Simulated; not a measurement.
# Fe2P2O8, r2SCAN +U: a self-consistent calculation at fixed positions

Program: an electronic-structure code (development build), plane waves with its own PAW datasets. The cell is a known structure type with other elements put in, at an estimated volume. It was generated, and needn't be a real material.

## Input

Lengths are in Å, energies in eV and positions fractional. Keys for the starting density, mixing and convergence are left out.

```yaml
crystal:
  lattice:
    - [3.80672762, 0.0, 0.0]
    - [0.0, 2.48558105, 0.0]
    - [0.36319634, 0.0, 7.99799487]
  atoms:
    - { symbol: Fe, position: [0.0, 0.0, 0.0], spin: 4.0 }
    - { symbol: Fe, position: [0.0, 0.0, 0.5], spin: -4.0 }
    - { symbol: P, position: [0.5, 0.5, 0.25] }
    - { symbol: P, position: [0.5, 0.5, 0.75] }
    - { symbol: O, position: [0.69, 0.0, 0.165] }
    - { symbol: O, position: [0.69, 0.0, 0.665] }
    - { symbol: O, position: [0.31, 0.0, 0.335] }
    - { symbol: O, position: [0.31, 0.0, 0.835] }
    - { symbol: O, position: [0.774, 0.5, 0.407] }
    - { symbol: O, position: [0.774, 0.5, 0.907] }
    - { symbol: O, position: [0.226, 0.5, 0.093] }
    - { symbol: O, position: [0.226, 0.5, 0.593] }
kpoints:
  mp_grid: { grid: [5, 7, 3], shift: [0.5, 0.0, 0.5] }
magnetization:
  spin_polarized: true
scf:
  occupations: { method: gaussian, width: 0.0923 }
hamiltonian:
  pseudopotentials: { kind: paw }
  xc: r2scan
  hubbard:
    projectors: all-electron-ortho-atomic
    sites: [{ species: Fe, l: d, u: 6.34, j: 0.59 }]
basis:
  ecutwfc: 500
```

## Result

- Free energy: -15023.4076 eV per cell, -1251.9506 eV per atom (its zero depends on the PAW datasets)
- Energy extrapolated to zero smearing: -15023.4076 eV per cell
- Valence electrons: 90
- k-points at the start of the run: 32
- Spin: collinear
- Total spin moment of the cell: about 0.0 μB

Electrons near each atom are the smooth valence density's integral over a sphere (radii in Å: Fe 1.40, P 1.39, O 0.95). The spheres may overlap, only waves up to 11 Å⁻¹ are summed, and the values aren't ionic charges. The spin moments are the program's own, from other spheres that don't overlap.

| Atom | Electrons | Spin moment, μB |
|---|---|---|
| Fe 1 | 20.11 | 0.80 |
| Fe 2 | 20.11 | -0.80 |
| P 3 | 11.16 | 0.00 |
| P 4 | 11.16 | 0.00 |
| O 5 | 6.37 | 0.00 |
| O 6 | 6.37 | 0.00 |
| O 7 | 6.37 | 0.00 |
| O 8 | 6.37 | 0.00 |
| O 9 | 6.23 | -0.01 |
| O 10 | 6.23 | 0.01 |
| O 11 | 6.23 | 0.01 |
| O 12 | 6.23 | -0.01 |

Long-wave Fourier components of the smooth valence density, as its integral over the cell times exp(-iG·r), in electrons:

| h k l | d, Å | Re | Im |
|---|---|---|---|
| 0 0 2 | 3.999 | 19.0 | 0.00 |
| 1 0 0 | 3.803 | 16.3 | 0.00 |
| 1 0 2 | 2.820 | 26.6 | 0.00 |
| 1 0 -2 | 2.695 | 29.3 | 0.00 |
| 0 1 0 | 2.486 | 18.3 | 0.00 |
| 0 1 2 | 2.111 | 6.78 | 0.00 |
| 0 1 -2 | 2.111 | 6.78 | 0.00 |
| 1 1 0 | 2.081 | 11.5 | 0.00 |
| 1 -1 0 | 2.081 | 11.5 | 0.00 |
| 0 0 4 | 2.000 | 2.30 | 0.00 |
| 2 0 0 | 1.901 | -2.82 | 0.00 |
| 1 1 2 | 1.865 | 36.5 | 0.00 |
| 1 -1 2 | 1.865 | 36.5 | 0.00 |
| 1 1 -2 | 1.827 | -2.74 | 0.00 |

This state isn't known to be the ground state.
